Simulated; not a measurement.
# Co3S2Sn, PBE: a self-consistent calculation at fixed positions

Program: an electronic-structure code (development build), plane waves with its own PAW datasets. The cell is a crystal's, with a point defect. It was generated, and needn't be a real material.

## Input

Lengths are in Å, energies in eV and positions fractional. Keys for the starting density, mixing and convergence are left out.

```yaml
crystal:
  lattice:
    - [2.802244, 4.69783, 0.026384]
    - [-2.793278, 4.692654, -0.054382]
    - [0.06298, -3.143361, 4.354787]
  atoms:
    - { symbol: Co, position: [0.976103, 0.026424, 0.483489] }
    - { symbol: Co, position: [0.495156, 0.993802, 0.507839] }
    - { symbol: Co, position: [0.016529, 0.464084, 0.49071] }
    - { symbol: S, position: [0.301537, 0.242569, 0.839654] }
    - { symbol: S, position: [0.73534, 0.702085, 0.138205] }
    - { symbol: Sn, position: [0.481132, 0.509922, 0.505641] }
kpoints:
  mp_grid: { grid: [4, 4, 4], shift: [0.5, 0.0, 0.5] }
magnetization:
  spin_polarized: false
scf:
  occupations: { method: fermi_dirac }
  lower_state_search: "off"
hamiltonian:
  pseudopotentials: { kind: paw }
  xc: pbe
basis:
  ecutwfc: 420
```

## Result

- Free energy: -23206.0188 eV per cell, -3867.6698 eV per atom (its zero depends on the PAW datasets)
- Energy extrapolated to zero smearing: -23205.8599 eV per cell
- Valence electrons: 77
- k-points at the start of the run: 32
- Spin: not polarised

Electrons near each atom are the smooth valence density's integral over a sphere (radii in Å: Co 1.39, S 1.32, Sn 1.40). The spheres may overlap, only waves up to 11 Å⁻¹ are summed, and the values aren't ionic charges.

| Atom | Electrons |
|---|---|
| Co 1 | 16.88 |
| Co 2 | 16.87 |
| Co 3 | 16.64 |
| S 4 | 5.65 |
| S 5 | 5.41 |
| Sn 6 | 12.20 |

Long-wave Fourier components of the smooth valence density, as its integral over the cell times exp(-iG·r), in electrons:

| h k l | d, Å | Re | Im |
|---|---|---|---|
| 1 0 0 | 4.545 | 2.27 | -0.84 |
| 0 1 0 | 4.464 | 3.32 | -4.67 |
| 1 1 -1 | 4.426 | 1.81 | 3.48 |
| 0 0 1 | 4.344 | -49.1 | -0.94 |
| 0 1 -1 | 3.919 | -10.2 | 3.97 |
| 1 0 -1 | 3.829 | -10.6 | 5.44 |
| 1 1 0 | 3.798 | -10.8 | -2.76 |
| 1 -1 0 | 2.797 | -0.32 | 7.87 |
| 2 1 -1 | 2.734 | -0.40 | -1.71 |
| 1 2 -1 | 2.729 | 0.44 | 2.77 |
| 1 0 1 | 2.726 | -1.13 | -2.12 |
| 1 1 -2 | 2.684 | -2.06 | -4.01 |
| 0 1 1 | 2.661 | -1.97 | 4.26 |
| 1 -1 1 | 2.384 | 7.06 | -9.45 |

This state isn't known to be the ground state.
